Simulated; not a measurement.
# Eu3S3, PBE: a self-consistent calculation at fixed positions

Program: an electronic-structure code (development build), plane waves with its own PAW datasets. The cell matches entry 1520921 of the Crystallography Open Database, at 1.014 times its volume per atom.

## Input

Lengths are in Å, energies in eV and positions fractional. Keys for the starting density, mixing and convergence are left out.

```yaml
crystal:
  lattice:
    - [0.0, 2.90521164, 14.88696807]
    - [2.8943115, 0.0, 14.88696807]
    - [2.8943115, 2.90521164, 0.0]
  atoms:
    - { symbol: Eu, position: [0.0, 0.0, 0.0] }
    - { symbol: Eu, position: [0.61009, 0.61409, 0.38591] }
    - { symbol: Eu, position: [0.38591, 0.38991, 0.61009] }
    - { symbol: S, position: [0.495, 0.505, 0.495] }
    - { symbol: S, position: [0.08951, 0.09131, 0.90869] }
    - { symbol: S, position: [0.90869, 0.91049, 0.08951] }
kpoints:
  mp_grid: { grid: [5, 5, 5], shift: [0.5, 0.5, 0.0] }
magnetization:
  spin_polarized: true
scf:
  occupations: { method: fermi_dirac }
hamiltonian:
  pseudopotentials: { kind: paw }
  xc: pbe
basis:
  ecutwfc: 420
```

## Result

- Free energy: -29016.6106 eV per cell, -4836.1018 eV per atom (its zero depends on the PAW datasets)
- Energy extrapolated to zero smearing: -29016.5176 eV per cell
- Valence electrons: 69
- k-points at the start of the run: 27
- Spin: collinear
- Total spin moment of the cell: about 20.8 μB

Electrons near each atom are the smooth valence density's integral over a sphere (radii in Å: Eu 1.40, S 1.32). The spheres may overlap, only waves up to 11 Å⁻¹ are summed, and the values aren't ionic charges. The spin moments are the program's own, from other spheres that don't overlap.

| Atom | Electrons | Spin moment, μB |
|---|---|---|
| Eu 1 | 14.83 | 6.52 |
| Eu 2 | 14.77 | 6.82 |
| Eu 3 | 14.77 | 6.82 |
| S 4 | 5.35 | -0.07 |
| S 5 | 5.38 | -0.06 |
| S 6 | 5.38 | -0.06 |

Long-wave Fourier components of the smooth valence density, as its integral over the cell times exp(-iG·r), in electrons:

| h k l | d, Å | Re | Im |
|---|---|---|---|
| 1 1 0 | 14.887 | 32.6 | 0.00 |
| 2 2 0 | 7.444 | -15.0 | 0.00 |
| 3 3 0 | 4.962 | -3.67 | 0.00 |
| 0 0 1 | 4.062 | -3.48 | -0.32 |
| 0 1 0 | 4.062 | -3.48 | 0.32 |
| 1 0 0 | 4.062 | -3.48 | -0.32 |
| 1 1 1 | 4.062 | -3.48 | -0.32 |
| 1 1 -1 | 3.790 | 18.6 | -0.02 |
| 1 2 0 | 3.790 | 18.6 | -0.02 |
| 2 1 0 | 3.790 | 18.6 | 0.02 |
| 2 2 1 | 3.790 | 18.6 | 0.02 |
| 4 4 0 | 3.722 | 32.4 | 0.00 |
| 2 2 -1 | 3.377 | 21.2 | -0.11 |
| 2 3 0 | 3.377 | 21.2 | -0.11 |

This state isn't known to be the ground state.
